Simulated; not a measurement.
# LiBr2, a composed functional: a self-consistent calculation at fixed positions

Program: an electronic-structure code (development build), plane waves with its own PAW datasets. The cell is a known structure type with other elements put in, then strained and with its atoms displaced. It was generated, and needn't be a real material.

## Input

Lengths are in Å, energies in eV and positions fractional. Keys for the starting density, mixing and convergence are left out.

```yaml
crystal:
  lattice:
    - [3.910042, -0.049596, 0.100318]
    - [-1.997972, 3.315717, 0.000477]
    - [0.162558, 0.094746, 6.460702]
  atoms:
    - { symbol: Li, position: [0.037158, 0.060431, 0.981622] }
    - { symbol: Br, position: [0.349908, 0.750713, 0.266938] }
    - { symbol: Br, position: [0.682578, 0.296311, 0.756896] }
kpoints:
  mp_grid: { grid: [5, 6, 3], shift: [0.5, 0.5, 0.0] }
magnetization:
  spin_polarized: false
scf:
  occupations: { method: gaussian, width: 0.1256 }
  lower_state_search: "off"
hamiltonian:
  pseudopotentials: { kind: paw }
  xc: { exchange: r2scan, correlation: pbesol }
basis:
  ecutwfc: 500
```

## Result

- Free energy: -5806.0969 eV per cell, -1935.3656 eV per atom (its zero depends on the PAW datasets)
- Energy extrapolated to zero smearing: -5806.0720 eV per cell
- Valence electrons: 17
- k-points at the start of the run: 45
- Spin: not polarised

Electrons near each atom are the smooth valence density's integral over a sphere (radii in Å: Li 1.40, Br 1.40). The spheres may overlap, only waves up to 11 Å⁻¹ are summed, and the values aren't ionic charges.

| Atom | Electrons |
|---|---|
| Li 1 | 2.54 |
| Br 2 | 5.90 |
| Br 3 | 5.99 |

Long-wave Fourier components of the smooth valence density, as its integral over the cell times exp(-iG·r), in electrons:

| h k l | d, Å | Re | Im |
|---|---|---|---|
| 0 0 1 | 6.452 | 2.09 | 0.34 |
| 1 -1 0 | 3.398 | -3.54 | 0.02 |
| 1 0 0 | 3.319 | -1.53 | -0.08 |
| 0 1 0 | 3.289 | 0.82 | -0.60 |
| 0 0 2 | 3.226 | -4.55 | 1.42 |
| 1 -1 1 | 3.043 | 5.39 | 0.35 |
| 1 0 1 | 3.025 | -3.02 | 0.65 |
| 1 -1 -1 | 2.972 | -1.52 | -0.34 |
| 0 1 1 | 2.968 | 7.14 | -1.70 |
| 0 1 -1 | 2.894 | -3.70 | -0.49 |
| 1 0 -1 | 2.883 | 6.22 | -0.73 |
| 1 0 2 | 2.385 | 3.27 | -0.43 |
| 1 -1 2 | 2.374 | 3.83 | 0.36 |
| 0 1 2 | 2.340 | 1.93 | -0.29 |

This state isn't known to be the ground state.
